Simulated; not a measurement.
# Pd2F12Ca, PBE: a self-consistent calculation at fixed positions

Program: an electronic-structure code (development build), plane waves with its own PAW datasets. The cell is a known structure type with other elements put in, then strained and with its atoms displaced. It was generated, and needn't be a real material.

## Input

Lengths are in Å, energies in eV and positions fractional. Keys for the starting density, mixing and convergence are left out.

```yaml
crystal:
  lattice:
    - [5.074101, -0.049498, -0.060935]
    - [-0.049498, 4.816343, 0.062143]
    - [-0.102324, 0.104351, 7.899297]
  atoms:
    - { symbol: Pd, position: [0.004906, 0.507727, 0.277664] }
    - { symbol: Pd, position: [0.508319, 0.003889, 0.726395] }
    - { symbol: F, position: [0.259084, 0.756933, 0.271567] }
    - { symbol: F, position: [0.767091, 0.749089, 0.724415] }
    - { symbol: F, position: [0.741961, 0.240524, 0.270895] }
    - { symbol: F, position: [0.249566, 0.243515, 0.724163] }
    - { symbol: F, position: [0.011159, 0.514399, 0.066385] }
    - { symbol: F, position: [0.503665, 0.001336, 0.944086] }
    - { symbol: F, position: [0.008532, 0.515601, 0.4953] }
    - { symbol: F, position: [0.503525, 0.993629, 0.500576] }
    - { symbol: Ca, position: [0.008698, 0.991825, 0.996783] }
    - { symbol: F, position: [0.262431, 0.240771, 0.281045] }
    - { symbol: F, position: [0.232281, 0.73588, 0.722155] }
    - { symbol: F, position: [0.739715, 0.753359, 0.275406] }
    - { symbol: F, position: [0.762548, 0.263684, 0.721576] }
kpoints:
  mp_grid: { grid: [4, 4, 3], shift: [0.5, 0.0, 0.0] }
magnetization:
  spin_polarized: false
scf:
  occupations: { method: fermi_dirac }
  lower_state_search: "off"
hamiltonian:
  pseudopotentials: { kind: paw }
  xc: pbe
basis:
  ecutwfc: 420
```

## Result

- Free energy: -25448.7937 eV per cell, -1696.5862 eV per atom (its zero depends on the PAW datasets)
- Energy extrapolated to zero smearing: -25448.6224 eV per cell
- Valence electrons: 130
- k-points at the start of the run: 24
- Spin: not polarised

Electrons near each atom are the smooth valence density's integral over a sphere (radii in Å: Pd 1.40, F 0.96, Ca 1.40). The spheres may overlap, only waves up to 11 Å⁻¹ are summed, and the values aren't ionic charges.

| Atom | Electrons |
|---|---|
| Pd 1 | 20.17 |
| Pd 2 | 19.75 |
| F 3 | 6.77 |
| F 4 | 6.71 |
| F 5 | 6.69 |
| F 6 | 6.75 |
| F 7 | 6.94 |
| F 8 | 6.86 |
| F 9 | 6.75 |
| F 10 | 6.68 |
| Ca 11 | 8.24 |
| F 12 | 6.68 |
| F 13 | 6.66 |
| F 14 | 6.71 |
| F 15 | 6.73 |

Long-wave Fourier components of the smooth valence density, as its integral over the cell times exp(-iG·r), in electrons:

| h k l | d, Å | Re | Im |
|---|---|---|---|
| 0 0 1 | 7.896 | -6.47 | -0.39 |
| 1 0 0 | 5.072 | 7.77 | -0.60 |
| 0 1 0 | 4.814 | 7.69 | 2.17 |
| 1 0 -1 | 4.316 | 7.63 | 28.5 |
| 1 0 1 | 4.221 | 5.03 | -28.7 |
| 0 1 1 | 4.158 | 8.50 | 30.1 |
| 0 1 -1 | 4.064 | 5.98 | -29.5 |
| 0 0 2 | 3.948 | -43.8 | 0.00 |
| 1 -1 0 | 3.526 | -42.2 | -1.69 |
| 1 1 0 | 3.458 | -41.7 | 4.27 |
| 1 -1 -1 | 3.264 | 9.84 | -1.25 |
| 1 -1 1 | 3.178 | 10.1 | 0.12 |
| 1 1 1 | 3.170 | 10.4 | 0.21 |
| 1 1 -1 | 3.166 | 10.8 | -0.43 |

This state isn't known to be the ground state.
